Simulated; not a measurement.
# RbO8S2Pd, a composed functional: a self-consistent calculation at fixed positions

Program: an electronic-structure code (development build), plane waves with its own PAW datasets. The cell is a known structure type with other elements put in, then strained and with its atoms displaced. It was generated, and needn't be a real material.

## Input

Lengths are in Å, energies in eV and positions fractional. Keys for the starting density, mixing and convergence are left out.

```yaml
crystal:
  lattice:
    - [4.264206, -0.019664, 0.021396]
    - [1.397752, 4.813782, 0.026452]
    - [0.277406, 2.170269, 8.809114]
  atoms:
    - { symbol: Rb, position: [0.996193, 0.524846, 0.0017] }
    - { symbol: O, position: [0.333868, 0.928944, 0.866391] }
    - { symbol: O, position: [0.691539, 0.022777, 0.145554] }
    - { symbol: O, position: [0.255088, 0.272752, 0.602021] }
    - { symbol: O, position: [0.813384, 0.76666, 0.420595] }
    - { symbol: O, position: [0.572363, 0.337179, 0.777677] }
    - { symbol: O, position: [0.495061, 0.635579, 0.254929] }
    - { symbol: S, position: [0.416575, 0.123052, 0.741871] }
    - { symbol: S, position: [0.590819, 0.878823, 0.266735] }
    - { symbol: O, position: [0.229639, 0.095225, 0.306664] }
    - { symbol: O, position: [0.723237, 0.95699, 0.670397] }
    - { symbol: Pd, position: [0.044321, 0.983987, 0.491826] }
kpoints:
  mp_grid: { grid: [5, 4, 2], shift: [0.5, 0.5, 0.0] }
magnetization:
  spin_polarized: false
scf:
  occupations: { method: fermi_dirac }
  lower_state_search: "off"
hamiltonian:
  pseudopotentials: { kind: paw }
  xc: { exchange: r2scan, correlation: pbe }
basis:
  ecutwfc: 500
```

## Result

- Free energy: -16614.9298 eV per cell, -1384.5775 eV per atom (its zero depends on the PAW datasets)
- Energy extrapolated to zero smearing: -16614.8296 eV per cell
- Valence electrons: 87
- k-points at the start of the run: 20
- Spin: not polarised

Electrons near each atom are the smooth valence density's integral over a sphere (radii in Å: Rb 1.40, O 0.95, S 1.32, Pd 1.40). The spheres may overlap, only waves up to 11 Å⁻¹ are summed, and the values aren't ionic charges.

| Atom | Electrons |
|---|---|
| Rb 1 | 7.46 |
| O 2 | 6.04 |
| O 3 | 6.24 |
| O 4 | 6.04 |
| O 5 | 5.84 |
| O 6 | 5.87 |
| O 7 | 6.03 |
| S 8 | 10.45 |
| S 9 | 10.19 |
| O 10 | 5.79 |
| O 11 | 5.87 |
| Pd 12 | 17.54 |

Long-wave Fourier components of the smooth valence density, as its integral over the cell times exp(-iG·r), in electrons:

| h k l | d, Å | Re | Im |
|---|---|---|---|
| 0 0 1 | 8.799 | -16.1 | -0.89 |
| 0 1 0 | 4.675 | 26.9 | 1.83 |
| 0 1 1 | 4.621 | -5.52 | -1.37 |
| 0 0 2 | 4.399 | -1.70 | 2.39 |
| 1 0 0 | 4.098 | 0.44 | -1.41 |
| 0 1 -1 | 3.766 | -28.2 | 0.28 |
| 1 0 -1 | 3.765 | -15.6 | 6.40 |
| 0 1 2 | 3.682 | -6.24 | 5.07 |
| 1 0 1 | 3.667 | -8.07 | 0.29 |
| 1 1 0 | 3.612 | -5.28 | 0.76 |
| 1 1 1 | 3.543 | -15.6 | 0.00 |
| 1 1 -1 | 3.171 | -0.34 | -0.34 |
| 1 0 -2 | 3.052 | 22.9 | -4.74 |
| 1 1 2 | 3.036 | 17.7 | 5.40 |

This state isn't known to be the ground state.
